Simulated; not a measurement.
# Ca4FSb2, PBE: a self-consistent calculation at fixed positions

Program: an electronic-structure code (development build), plane waves with its own PAW datasets. The cell is a known structure type with other elements put in, then strained and with its atoms displaced. It was generated, and needn't be a real material.

## Input

Lengths are in Å, energies in eV and positions fractional. Keys for the starting density, mixing and convergence are left out.

```yaml
crystal:
  lattice:
    - [0.067021, 4.710089, -0.045998]
    - [4.588486, 0.067021, -0.012459]
    - [2.34952, 2.468917, -8.357414]
  atoms:
    - { symbol: Ca, position: [0.508511, 0.96882, 0.996665] }
    - { symbol: Ca, position: [0.019119, 0.478529, 0.007483] }
    - { symbol: Ca, position: [0.295441, 0.275385, 0.379658] }
    - { symbol: Ca, position: [0.730514, 0.670016, 0.629849] }
    - { symbol: F, position: [0.51168, 0.52422, 0.961966] }
    - { symbol: Sb, position: [0.125351, 0.163971, 0.707226] }
    - { symbol: Sb, position: [0.852581, 0.85677, 0.226634] }
kpoints:
  mp_grid: { grid: [4, 4, 2], shift: [0.5, 0.0, 0.0] }
magnetization:
  spin_polarized: false
scf:
  occupations: { method: fermi_dirac }
  lower_state_search: "off"
hamiltonian:
  pseudopotentials: { kind: paw }
  xc: pbe
basis:
  ecutwfc: 420
```

## Result

- Free energy: -21051.5043 eV per cell, -3007.3578 eV per atom (its zero depends on the PAW datasets)
- Energy extrapolated to zero smearing: -21051.4227 eV per cell
- Valence electrons: 77
- k-points at the start of the run: 16
- Spin: not polarised

Electrons near each atom are the smooth valence density's integral over a sphere (radii in Å: Ca 1.40, F 0.96, Sb 1.40). The spheres may overlap, only waves up to 11 Å⁻¹ are summed, and the values aren't ionic charges.

| Atom | Electrons |
|---|---|
| Ca 1 | 8.64 |
| Ca 2 | 8.62 |
| Ca 3 | 8.47 |
| Ca 4 | 8.41 |
| F 5 | 6.74 |
| Sb 6 | 13.29 |
| Sb 7 | 13.29 |

Long-wave Fourier components of the smooth valence density, as its integral over the cell times exp(-iG·r), in electrons:

| h k l | d, Å | Re | Im |
|---|---|---|---|
| 0 0 1 | 8.327 | 10.2 | 1.39 |
| 1 0 1 | 4.553 | 1.92 | 3.55 |
| 1 0 0 | 4.508 | 6.15 | 1.26 |
| 0 1 1 | 4.428 | 5.48 | 2.13 |
| 0 1 0 | 4.417 | 2.35 | -0.30 |
| 0 0 2 | 4.163 | -0.93 | -6.65 |
| 1 0 2 | 3.625 | -6.62 | -12.6 |
| 1 0 -1 | 3.557 | -11.0 | 3.49 |
| 0 1 2 | 3.545 | -6.45 | -3.91 |
| 0 1 -1 | 3.528 | -10.9 | 9.17 |
| 1 1 1 | 3.334 | 24.0 | 4.00 |
| 1 -1 0 | 3.239 | 24.1 | 3.05 |
| 1 1 2 | 3.114 | -9.80 | 1.56 |
| 1 1 0 | 3.077 | -20.3 | -3.04 |

This state isn't known to be the ground state.
